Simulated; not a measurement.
# Lu4Cr4Na4, BLYP: a self-consistent calculation at fixed positions

Program: an electronic-structure code (development build), plane waves with its own PAW datasets. The cell is a known structure type with other elements put in, at an estimated volume. It was generated, and needn't be a real material.

## Input

Lengths are in Å, energies in eV and positions fractional. Keys for the starting density, mixing and convergence are left out.

```yaml
crystal:
  lattice:
    - [7.356929, 0.0, 0.0]
    - [0.0, 4.341715, 0.0]
    - [0.0, 0.0, 7.811396]
  atoms:
    - { symbol: Lu, position: [0.3498, 0.75, 0.0745] }
    - { symbol: Lu, position: [0.1502, 0.25, 0.5745] }
    - { symbol: Lu, position: [0.8498, 0.75, 0.4255] }
    - { symbol: Lu, position: [0.6502, 0.25, 0.9255] }
    - { symbol: Cr, position: [0.7209, 0.75, 0.1092] }
    - { symbol: Cr, position: [0.7791, 0.25, 0.6092] }
    - { symbol: Cr, position: [0.2209, 0.75, 0.3908] }
    - { symbol: Cr, position: [0.2791, 0.25, 0.8908] }
    - { symbol: Na, position: [0.4839, 0.75, 0.6732] }
    - { symbol: Na, position: [0.0161, 0.25, 0.1732] }
    - { symbol: Na, position: [0.9839, 0.75, 0.8268] }
    - { symbol: Na, position: [0.5161, 0.25, 0.3268] }
kpoints:
  mp_grid: { grid: [3, 4, 3], shift: [0.0, 0.5, 0.5] }
magnetization:
  spin_polarized: false
scf:
  occupations: { method: cold, width: 0.0122 }
  lower_state_search: "off"
hamiltonian:
  pseudopotentials: { kind: paw }
  xc: blyp
basis:
  ecutwfc: 420
```

## Result

- Free energy: -78504.7714 eV per cell, -6542.0643 eV per atom (its zero depends on the PAW datasets)
- Energy extrapolated to zero smearing: -78504.7712 eV per cell
- Valence electrons: 192
- k-points at the start of the run: 8
- Spin: not polarised

Electrons near each atom are the smooth valence density's integral over a sphere (radii in Å: Lu 1.40, Cr 1.40, Na 1.40). The spheres may overlap, only waves up to 11 Å⁻¹ are summed, and the values aren't ionic charges.

| Atom | Electrons |
|---|---|
| Lu 1 | 23.19 |
| Lu 2 | 23.19 |
| Lu 3 | 23.19 |
| Lu 4 | 23.19 |
| Cr 5 | 13.37 |
| Cr 6 | 13.37 |
| Cr 7 | 13.37 |
| Cr 8 | 13.37 |
| Na 9 | 8.47 |
| Na 10 | 8.47 |
| Na 11 | 8.47 |
| Na 12 | 8.47 |

Long-wave Fourier components of the smooth valence density, as its integral over the cell times exp(-iG·r), in electrons:

| h k l | d, Å | Re | Im |
|---|---|---|---|
| 1 0 1 | 5.356 | -37.9 | 0.00 |
| 1 0 -1 | 5.356 | -37.9 | 0.00 |
| 0 0 2 | 3.906 | 38.5 | 0.00 |
| 0 1 1 | 3.795 | 36.5 | 0.00 |
| 0 1 -1 | 3.795 | -36.5 | 0.00 |
| 2 0 0 | 3.679 | -35.1 | 0.00 |
| 1 0 2 | 3.450 | -11.1 | 0.00 |
| 1 0 -2 | 3.450 | 11.1 | 0.00 |
| 1 1 1 | 3.373 | 20.9 | 0.00 |
| 1 1 -1 | 3.373 | 20.9 | 0.00 |
| 1 -1 1 | 3.373 | -20.9 | 0.00 |
| 1 -1 -1 | 3.373 | -20.9 | 0.00 |
| 2 0 1 | 3.328 | 17.0 | 0.00 |
| 2 0 -1 | 3.328 | -17.0 | 0.00 |

This state isn't known to be the ground state.
